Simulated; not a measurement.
# LuFe2O4, a composed functional: a self-consistent calculation at fixed positions

Program: an electronic-structure code (development build), plane waves with its own PAW datasets. The cell is strained, with displaced atoms. It was generated, and needn't be a real material.

## Input

Lengths are in Å, energies in eV and positions fractional. Keys for the starting density, mixing and convergence are left out.

```yaml
crystal:
  lattice:
    - [3.550615, -0.02494, 0.023254]
    - [-1.796906, 2.921581, 0.025107]
    - [0.071353, -1.835518, 8.456134]
  atoms:
    - { symbol: Lu, position: [0.988513, 0.995002, 0.003328] }
    - { symbol: Fe, position: [0.20885, 0.433393, 0.645815] }
    - { symbol: Fe, position: [0.764081, 0.548684, 0.357713] }
    - { symbol: O, position: [0.116679, 0.270237, 0.384119] }
    - { symbol: O, position: [0.874548, 0.742593, 0.61509] }
    - { symbol: O, position: [0.299454, 0.588361, 0.884307] }
    - { symbol: O, position: [0.705389, 0.400715, 0.123191] }
kpoints:
  mp_grid: { grid: [6, 6, 2], shift: [0.0, 0.0, 0.0] }
magnetization:
  spin_polarized: false
scf:
  occupations: { method: fermi_dirac }
  lower_state_search: "off"
hamiltonian:
  pseudopotentials: { kind: paw }
  xc: { exchange: r2scan, correlation: pbe }
basis:
  ecutwfc: 500
```

## Result

- Free energy: -25988.4078 eV per cell, -3712.6297 eV per atom (its zero depends on the PAW datasets)
- Energy extrapolated to zero smearing: -25988.3333 eV per cell
- Valence electrons: 81
- k-points at the start of the run: 40
- Spin: not polarised

Electrons near each atom are the smooth valence density's integral over a sphere (radii in Å: Lu 1.40, Fe 1.40, O 0.95). The spheres may overlap, only waves up to 11 Å⁻¹ are summed, and the values aren't ionic charges.

| Atom | Electrons |
|---|---|
| Lu 1 | 23.08 |
| Fe 2 | 15.68 |
| Fe 3 | 15.74 |
| O 4 | 5.66 |
| O 5 | 5.66 |
| O 6 | 5.78 |
| O 7 | 5.79 |

Long-wave Fourier components of the smooth valence density, as its integral over the cell times exp(-iG·r), in electrons:

| h k l | d, Å | Re | Im |
|---|---|---|---|
| 0 0 1 | 8.478 | 4.65 | -0.51 |
| 0 0 2 | 4.239 | 15.9 | -0.74 |
| 1 -1 0 | 3.029 | 24.6 | 1.35 |
| 1 0 0 | 2.998 | 24.9 | 1.79 |
| 1 -1 1 | 2.965 | -10.4 | 0.59 |
| 1 0 -1 | 2.914 | -11.3 | -0.39 |
| 0 1 -1 | 2.881 | 27.7 | 0.93 |
| 0 1 0 | 2.851 | -12.0 | -0.85 |
| 0 0 3 | 2.826 | 35.8 | -1.28 |
| 1 -1 -1 | 2.752 | 25.9 | 0.92 |
| 1 0 1 | 2.747 | 26.0 | 1.50 |
| 0 1 -2 | 2.620 | 23.6 | 2.80 |
| 1 -1 2 | 2.614 | 21.1 | 0.47 |
| 1 0 -2 | 2.564 | 21.6 | 3.43 |

This state isn't known to be the ground state.
